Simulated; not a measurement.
# Mn8Ge8, PBE: a self-consistent calculation at fixed positions

Program: an electronic-structure code (development build), plane waves with its own PAW datasets. The cell is a crystal's, with a point defect. It was generated, and needn't be a real material.

## Input

Lengths are in Å, energies in eV and positions fractional. Keys for the starting density, mixing and convergence are left out.

```yaml
crystal:
  lattice:
    - [5.494911, 0.015953, 0.045238]
    - [0.020346, 6.969983, -0.082425]
    - [0.059604, -0.085151, 6.993143]
  atoms:
    - { symbol: Mn, position: [0.481957, 0.12176, 0.896129] }
    - { symbol: Mn, position: [0.040648, 0.845411, 0.368017] }
    - { symbol: Mn, position: [0.943131, 0.410201, 0.109429] }
    - { symbol: Ge, position: [0.550536, 0.640631, 0.650855] }
    - { symbol: Mn, position: [0.589878, 0.878893, 0.118685] }
    - { symbol: Mn, position: [0.958496, 0.117811, 0.627483] }
    - { symbol: Mn, position: [0.049124, 0.625414, 0.879221] }
    - { symbol: Mn, position: [0.519832, 0.366892, 0.382141] }
    - { symbol: Mn, position: [0.108202, 0.104445, 0.116456] }
    - { symbol: Ge, position: [0.394304, 0.92021, 0.597552] }
    - { symbol: Ge, position: [0.620175, 0.418078, 0.882298] }
    - { symbol: Ge, position: [0.858259, 0.572574, 0.379454] }
    - { symbol: Ge, position: [0.877789, 0.945572, 0.894201] }
    - { symbol: Ge, position: [0.599067, 0.041594, 0.404175] }
    - { symbol: Ge, position: [0.380752, 0.598497, 0.088153] }
    - { symbol: Ge, position: [0.119901, 0.404906, 0.611927] }
kpoints:
  mp_grid: { grid: [4, 3, 3], shift: [0.0, 0.5, 0.0] }
magnetization:
  spin_polarized: false
scf:
  occupations: { method: fermi_dirac }
  lower_state_search: "off"
hamiltonian:
  pseudopotentials: { kind: paw }
  xc: pbe
basis:
  ecutwfc: 420
```

## Result

- Free energy: -65532.9700 eV per cell, -4095.8106 eV per atom (its zero depends on the PAW datasets)
- Energy extrapolated to zero smearing: -65532.5075 eV per cell
- Valence electrons: 232
- k-points at the start of the run: 19
- Spin: not polarised

Electrons near each atom are the smooth valence density's integral over a sphere (radii in Å: Mn 1.40, Ge 1.40). The spheres may overlap, only waves up to 11 Å⁻¹ are summed, and the values aren't ionic charges.

| Atom | Electrons |
|---|---|
| Mn 1 | 14.60 |
| Mn 2 | 14.51 |
| Mn 3 | 14.76 |
| Ge 4 | 13.26 |
| Mn 5 | 14.77 |
| Mn 6 | 14.60 |
| Mn 7 | 14.61 |
| Mn 8 | 14.41 |
| Mn 9 | 14.41 |
| Ge 10 | 13.74 |
| Ge 11 | 13.44 |
| Ge 12 | 13.56 |
| Ge 13 | 13.46 |
| Ge 14 | 13.72 |
| Ge 15 | 13.21 |
| Ge 16 | 13.14 |

Long-wave Fourier components of the smooth valence density, as its integral over the cell times exp(-iG·r), in electrons:

| h k l | d, Å | Re | Im |
|---|---|---|---|
| 0 0 1 | 6.991 | 5.87 | 0.70 |
| 0 1 0 | 6.968 | 2.18 | 2.34 |
| 1 0 0 | 5.494 | -0.18 | 12.8 |
| 0 1 -1 | 4.996 | -7.54 | -0.55 |
| 0 1 1 | 4.877 | 0.01 | -0.84 |
| 1 0 1 | 4.356 | 6.71 | -1.96 |
| 1 1 0 | 4.327 | -4.37 | -1.59 |
| 1 -1 0 | 4.302 | -5.02 | 1.01 |
| 1 0 -1 | 4.285 | -0.95 | 2.80 |
| 1 -1 1 | 3.710 | -9.77 | 7.09 |
| 1 1 -1 | 3.682 | 0.76 | -0.13 |
| 1 1 1 | 3.677 | -1.03 | 9.73 |
| 1 -1 -1 | 3.619 | 8.67 | 4.91 |
| 0 0 2 | 3.495 | 22.2 | 1.28 |

This state isn't known to be the ground state.
